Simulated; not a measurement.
# Y2Ge2Ga7, PBEsol: a self-consistent calculation at fixed positions

Program: an electronic-structure code (development build), plane waves with its own PAW datasets. The cell is a known structure type with other elements put in, then strained and with its atoms displaced. It was generated, and needn't be a real material.

## Input

Lengths are in Å, energies in eV and positions fractional. Keys for the starting density, mixing and convergence are left out.

```yaml
crystal:
  lattice:
    - [4.0444, 5.409324, 0.068921]
    - [4.039087, -5.405252, -0.016998]
    - [1.093332, -0.043722, -5.36004]
  atoms:
    - { symbol: "Y", position: [0.306405, 0.691739, 0.997829] }
    - { symbol: "Y", position: [0.692094, 0.299059, 0.011701] }
    - { symbol: Ge, position: [0.216435, 0.209984, 0.588393] }
    - { symbol: Ge, position: [0.784656, 0.78304, 0.406887] }
    - { symbol: Ga, position: [0.995986, 0.996289, 0.507335] }
    - { symbol: Ga, position: [0.381523, 0.374878, 0.288905] }
    - { symbol: Ga, position: [0.622981, 0.614238, 0.714335] }
    - { symbol: Ga, position: [0.384857, 0.08391, 0.777807] }
    - { symbol: Ga, position: [0.916355, 0.611591, 0.229295] }
    - { symbol: Ga, position: [0.615959, 0.911533, 0.216956] }
    - { symbol: Ga, position: [0.089187, 0.390838, 0.770381] }
kpoints:
  mp_grid: { grid: [3, 3, 4], shift: [0.0, 0.0, 0.5] }
magnetization:
  spin_polarized: false
scf:
  occupations: { method: fermi_dirac }
  lower_state_search: "off"
hamiltonian:
  pseudopotentials: { kind: paw }
  xc: pbesol
basis:
  ecutwfc: 420
```

## Result

- Free energy: -42278.4544 eV per cell, -3843.4959 eV per atom (its zero depends on the PAW datasets)
- Energy extrapolated to zero smearing: -42278.3353 eV per cell
- Valence electrons: 141
- k-points at the start of the run: 18
- Spin: not polarised

Electrons near each atom are the smooth valence density's integral over a sphere (radii in Å: Y 1.40, Ge 1.40, Ga 1.40). The spheres may overlap, only waves up to 11 Å⁻¹ are summed, and the values aren't ionic charges.

| Atom | Electrons |
|---|---|
| Y 1 | 9.22 |
| Y 2 | 9.22 |
| Ge 3 | 15.21 |
| Ge 4 | 15.18 |
| Ga 5 | 13.20 |
| Ga 6 | 12.69 |
| Ga 7 | 12.60 |
| Ga 8 | 12.67 |
| Ga 9 | 12.60 |
| Ga 10 | 12.68 |
| Ga 11 | 12.51 |

Long-wave Fourier components of the smooth valence density, as its integral over the cell times exp(-iG·r), in electrons:

| h k l | d, Å | Re | Im |
|---|---|---|---|
| 1 0 0 | 6.408 | -3.82 | 0.18 |
| 0 1 0 | 6.383 | -3.62 | 0.07 |
| 1 -1 0 | 5.407 | 31.4 | -1.21 |
| 0 0 1 | 5.366 | -13.1 | -0.16 |
| 0 1 1 | 4.489 | 6.61 | 0.65 |
| 1 0 1 | 4.448 | 6.18 | 0.63 |
| 1 1 0 | 3.965 | -35.7 | 0.90 |
| 1 0 -1 | 3.846 | -38.4 | -0.23 |
| 1 -1 -1 | 3.840 | -45.7 | 0.87 |
| 0 1 -1 | 3.809 | -34.8 | -0.14 |
| 1 -1 1 | 3.778 | -45.4 | 1.63 |
| 1 1 1 | 3.533 | 42.7 | 0.91 |
| 2 -1 0 | 3.287 | 6.14 | 0.84 |
| 1 -2 0 | 3.276 | 8.30 | 0.08 |

This state isn't known to be the ground state.
